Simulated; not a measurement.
# Sn5Y2, PBE: a self-consistent calculation at fixed positions

Program: an electronic-structure code (development build), plane waves with its own PAW datasets. The cell is a crystal's, with a point defect. It was generated, and needn't be a real material.

## Input

Lengths are in Å, energies in eV and positions fractional. Keys for the starting density, mixing and convergence are left out.

```yaml
crystal:
  lattice:
    - [9.14101, -0.095811, -0.180256]
    - [-0.047906, 4.54374, -0.047877]
    - [-0.090128, -0.047877, 4.534567]
  atoms:
    - { symbol: Sn, position: [0.03265, 0.530481, 0.511485] }
    - { symbol: Sn, position: [0.524659, 0.483063, 0.494822] }
    - { symbol: Sn, position: [0.260765, 0.986928, 0.475135] }
    - { symbol: Sn, position: [0.724985, 0.035488, 0.482377] }
    - { symbol: Sn, position: [0.737035, 0.449904, 0.028847] }
    - { symbol: "Y", position: [0.999679, 0.008462, 0.988906] }
    - { symbol: "Y", position: [0.49758, 0.943197, 0.989595] }
kpoints:
  mp_grid: { grid: [2, 4, 4], shift: [0.5, 0.5, 0.5] }
magnetization:
  spin_polarized: false
scf:
  occupations: { method: fermi_dirac }
  lower_state_search: "off"
hamiltonian:
  pseudopotentials: { kind: paw }
  xc: pbe
basis:
  ecutwfc: 420
```

## Result

- Free energy: -37820.3358 eV per cell, -5402.9051 eV per atom (its zero depends on the PAW datasets)
- Energy extrapolated to zero smearing: -37820.2872 eV per cell
- Valence electrons: 92
- k-points at the start of the run: 16
- Spin: not polarised

Electrons near each atom are the smooth valence density's integral over a sphere (radii in Å: Sn 1.40, Y 1.40). The spheres may overlap, only waves up to 11 Å⁻¹ are summed, and the values aren't ionic charges.

| Atom | Electrons |
|---|---|
| Sn 1 | 12.26 |
| Sn 2 | 12.41 |
| Sn 3 | 12.27 |
| Sn 4 | 12.42 |
| Sn 5 | 12.38 |
| Y 6 | 8.84 |
| Y 7 | 8.97 |

Long-wave Fourier components of the smooth valence density, as its integral over the cell times exp(-iG·r), in electrons:

| h k l | d, Å | Re | Im |
|---|---|---|---|
| 1 0 0 | 9.134 | -4.09 | 12.0 |
| 2 0 0 | 4.567 | 3.75 | -10.9 |
| 0 1 0 | 4.542 | 4.38 | -1.63 |
| 0 0 1 | 4.531 | -17.0 | -3.33 |
| 1 0 -1 | 4.125 | 0.00 | 8.91 |
| 1 -1 0 | 4.103 | -7.65 | -10.2 |
| 1 1 0 | 4.032 | 5.83 | -8.80 |
| 1 0 1 | 3.996 | 3.04 | 11.7 |
| 2 0 -1 | 3.283 | 3.60 | 1.51 |
| 2 -1 0 | 3.256 | -12.9 | 0.00 |
| 0 1 -1 | 3.243 | 3.77 | -0.08 |
| 2 1 0 | 3.186 | -14.3 | 12.1 |
| 0 1 1 | 3.174 | 1.92 | -0.88 |
| 2 0 1 | 3.154 | 2.83 | 11.0 |

This state isn't known to be the ground state.
